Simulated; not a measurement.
# Pd2Ca, a composed functional: a self-consistent calculation at fixed positions

Program: an electronic-structure code (development build), plane waves with its own PAW datasets. The cell is a known structure type with other elements put in, then strained and with its atoms displaced. It was generated, and needn't be a real material.

## Input

Lengths are in Å, energies in eV and positions fractional. Keys for the starting density, mixing and convergence are left out.

```yaml
crystal:
  lattice:
    - [-0.013287, 3.374018, -0.008321]
    - [3.399866, -0.013287, -0.014692]
    - [1.711612, 1.690743, -4.241444]
  atoms:
    - { symbol: Pd, position: [0.314046, 0.342674, 0.327831] }
    - { symbol: Pd, position: [0.692115, 0.715374, 0.625256] }
    - { symbol: Ca, position: [0.02055, 0.962726, 0.986437] }
kpoints:
  mp_grid: { grid: [6, 6, 4], shift: [0.5, 0.5, 0.0] }
magnetization:
  spin_polarized: false
scf:
  occupations: { method: fermi_dirac }
  lower_state_search: "off"
hamiltonian:
  pseudopotentials: { kind: paw }
  xc: { exchange: { b88: 0.24, rpbe: 0.76 }, correlation: vwn5 }
basis:
  ecutwfc: 420
```

## Result

- Free energy: -15913.6543 eV per cell, -5304.5514 eV per atom (its zero depends on the PAW datasets)
- Energy extrapolated to zero smearing: -15913.6340 eV per cell
- Valence electrons: 46
- k-points at the start of the run: 72
- Spin: not polarised

Electrons near each atom are the smooth valence density's integral over a sphere (radii in Å: Pd 1.40, Ca 1.40). The spheres may overlap, only waves up to 11 Å⁻¹ are summed, and the values aren't ionic charges.

| Atom | Electrons |
|---|---|
| Pd 1 | 17.53 |
| Pd 2 | 17.52 |
| Ca 3 | 8.89 |

Long-wave Fourier components of the smooth valence density, as its integral over the cell times exp(-iG·r), in electrons:

| h k l | d, Å | Re | Im |
|---|---|---|---|
| 0 0 1 | 4.230 | -9.75 | -1.90 |
| 0 1 1 | 3.164 | -6.83 | 2.31 |
| 0 1 0 | 3.145 | -3.59 | 3.10 |
| 1 0 1 | 3.139 | -6.76 | -1.89 |
| 1 0 0 | 3.128 | -3.24 | -0.58 |
| 1 -1 0 | 2.404 | 23.0 | 1.46 |
| 1 1 1 | 2.385 | 23.0 | -0.16 |
| 0 1 2 | 2.180 | 20.4 | 3.48 |
| 1 0 2 | 2.169 | 20.0 | 4.70 |
| 0 1 -1 | 2.161 | 19.3 | -4.66 |
| 1 0 -1 | 2.158 | 19.8 | -3.53 |
| 0 0 2 | 2.115 | -0.77 | -0.74 |
| 1 -1 -1 | 2.092 | -6.16 | -1.83 |
| 1 -1 1 | 2.088 | -5.03 | -3.86 |

This state isn't known to be the ground state.
